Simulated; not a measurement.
# Se2BaGe2, a composed functional: a self-consistent calculation at fixed positions

Program: an electronic-structure code (development build), plane waves with its own PAW datasets. The cell is a known structure type with other elements put in, at an estimated volume. It was generated, and needn't be a real material.

## Input

Lengths are in Å, energies in eV and positions fractional. Keys for the starting density, mixing and convergence are left out.

```yaml
crystal:
  lattice:
    - [2.554752, 4.424958, 0.0]
    - [-2.554752, 4.424958, 0.0]
    - [0.0, 0.0, 5.52753]
  atoms:
    - { symbol: Se, position: [0.3333, 0.3334, 0.1232] }
    - { symbol: Se, position: [0.6667, 0.6666, 0.8768] }
    - { symbol: Ba, position: [0.0, 0.0, 0.0] }
    - { symbol: Ge, position: [0.3333, 0.3334, 0.468] }
    - { symbol: Ge, position: [0.6667, 0.6666, 0.532] }
kpoints:
  mp_grid: { grid: [3, 3, 2], shift: [0, 0, 0] }
magnetization:
  spin_polarized: false
scf:
  occupations: { method: fermi_dirac }
hamiltonian:
  pseudopotentials: { kind: paw }
  xc:
    exchange: pbe
    correlation: pbe
    exx: { coeff: 0.444, omega: 0.105 }
basis:
  ecutwfc: 420
```

## Result

The hybrid ran on the mesh above. Its free energy and density were then corrected to a 4×4×3 mesh, by adding the change that a PBE run showed between the two meshes.

- Free energy: -25492.9526 eV per cell, -5098.5905 eV per atom (its zero depends on the PAW datasets)
- Valence electrons: 70
- k-points at the start of the run: 8
- Spin: not polarised

Electrons near each atom are the smooth valence density's integral over a sphere (radii in Å: Se 1.40, Ba 1.40, Ge 1.40). The spheres may overlap, only waves up to 11 Å⁻¹ are summed, and the values aren't ionic charges.

| Atom | Electrons |
|---|---|
| Se 1 | 15.74 |
| Se 2 | 15.74 |
| Ba 3 | 7.47 |
| Ge 4 | 13.48 |
| Ge 5 | 13.48 |

Long-wave Fourier components of the smooth valence density, as its integral over the cell times exp(-iG·r), in electrons:

| h k l | d, Å | Re | Im |
|---|---|---|---|
| 0 0 1 | 5.527 | 3.15 | 0.00 |
| 0 1 0 | 4.425 | -19.1 | 0.00 |
| 1 1 0 | 4.425 | -19.0 | 0.00 |
| 1 0 0 | 4.425 | -19.0 | 0.00 |
| 0 1 1 | 3.454 | -12.0 | 0.00 |
| 0 1 -1 | 3.454 | 24.0 | 0.00 |
| 1 0 1 | 3.454 | -12.0 | 0.00 |
| 1 0 -1 | 3.454 | 24.0 | 0.00 |
| 1 1 1 | 3.454 | 24.0 | 0.00 |
| 1 1 -1 | 3.454 | -12.0 | 0.00 |
| 0 0 2 | 2.764 | 20.3 | 0.00 |
| 1 2 0 | 2.555 | 39.4 | 0.00 |
| 1 -1 0 | 2.555 | 39.4 | 0.00 |
| 2 1 0 | 2.555 | 39.3 | 0.00 |

This state isn't known to be the ground state.
